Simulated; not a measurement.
# Na2Fe2As6, r2SCAN: a self-consistent calculation at fixed positions

Program: an electronic-structure code (development build), plane waves with its own PAW datasets. The cell is a known structure type with other elements put in, then strained and with its atoms displaced. It was generated, and needn't be a real material.

## Input

Lengths are in Å, energies in eV and positions fractional. Keys for the starting density, mixing and convergence are left out.

```yaml
crystal:
  lattice:
    - [3.388538, -0.005768, 0.065726]
    - [1.703652, -5.831427, 0.077439]
    - [-0.156237, 0.065137, -8.294287]
  atoms:
    - { symbol: Na, position: [0.785943, 0.479595, 0.748576] }
    - { symbol: Na, position: [0.248054, 0.492172, 0.256165] }
    - { symbol: Fe, position: [0.992149, 0.992339, 0.006064] }
    - { symbol: Fe, position: [0.984523, 0.9948, 0.498415] }
    - { symbol: As, position: [0.108274, 0.838478, 0.749514] }
    - { symbol: As, position: [0.917753, 0.169113, 0.242275] }
    - { symbol: As, position: [0.637066, 0.732127, 0.057453] }
    - { symbol: As, position: [0.376314, 0.239432, 0.544598] }
    - { symbol: As, position: [0.353156, 0.277154, 0.934955] }
    - { symbol: As, position: [0.692235, 0.729244, 0.448265] }
kpoints:
  mp_grid: { grid: [6, 3, 2], shift: [0.5, 0.5, 0.0] }
magnetization:
  spin_polarized: false
scf:
  occupations: { method: fermi_dirac }
  lower_state_search: "off"
hamiltonian:
  pseudopotentials: { kind: paw }
  xc: r2scan
basis:
  ecutwfc: 500
```

## Result

- Free energy: -41132.8978 eV per cell, -4113.2898 eV per atom (its zero depends on the PAW datasets)
- Energy extrapolated to zero smearing: -41132.7554 eV per cell
- Valence electrons: 140
- k-points at the start of the run: 18
- Spin: not polarised

Electrons near each atom are the smooth valence density's integral over a sphere (radii in Å: Na 1.40, Fe 1.40, As 1.40). The spheres may overlap, only waves up to 11 Å⁻¹ are summed, and the values aren't ionic charges.

| Atom | Electrons |
|---|---|
| Na 1 | 8.69 |
| Na 2 | 8.74 |
| Fe 3 | 16.40 |
| Fe 4 | 16.66 |
| As 5 | 14.14 |
| As 6 | 14.23 |
| As 7 | 14.11 |
| As 8 | 14.23 |
| As 9 | 14.04 |
| As 10 | 14.20 |

Long-wave Fourier components of the smooth valence density, as its integral over the cell times exp(-iG·r), in electrons:

| h k l | d, Å | Re | Im |
|---|---|---|---|
| 0 0 1 | 8.289 | -0.55 | -0.70 |
| 0 1 0 | 5.828 | 21.8 | -0.57 |
| 0 1 -1 | 4.803 | 2.27 | -0.07 |
| 0 1 1 | 4.733 | -6.06 | 0.54 |
| 0 0 2 | 4.144 | 24.6 | 0.15 |
| 0 1 -2 | 3.402 | 22.9 | 6.09 |
| 0 1 2 | 3.353 | 26.4 | -0.82 |
| 1 1 0 | 3.255 | 10.3 | 2.75 |
| 1 0 0 | 3.250 | 18.6 | 2.27 |
| 1 1 -1 | 3.073 | 7.66 | -3.51 |
| 1 0 -1 | 3.059 | -10.3 | -1.46 |
| 1 0 1 | 2.993 | 8.07 | -3.51 |
| 1 1 1 | 2.988 | -0.82 | -2.33 |
| 0 2 0 | 2.914 | -12.2 | 1.88 |

This state isn't known to be the ground state.
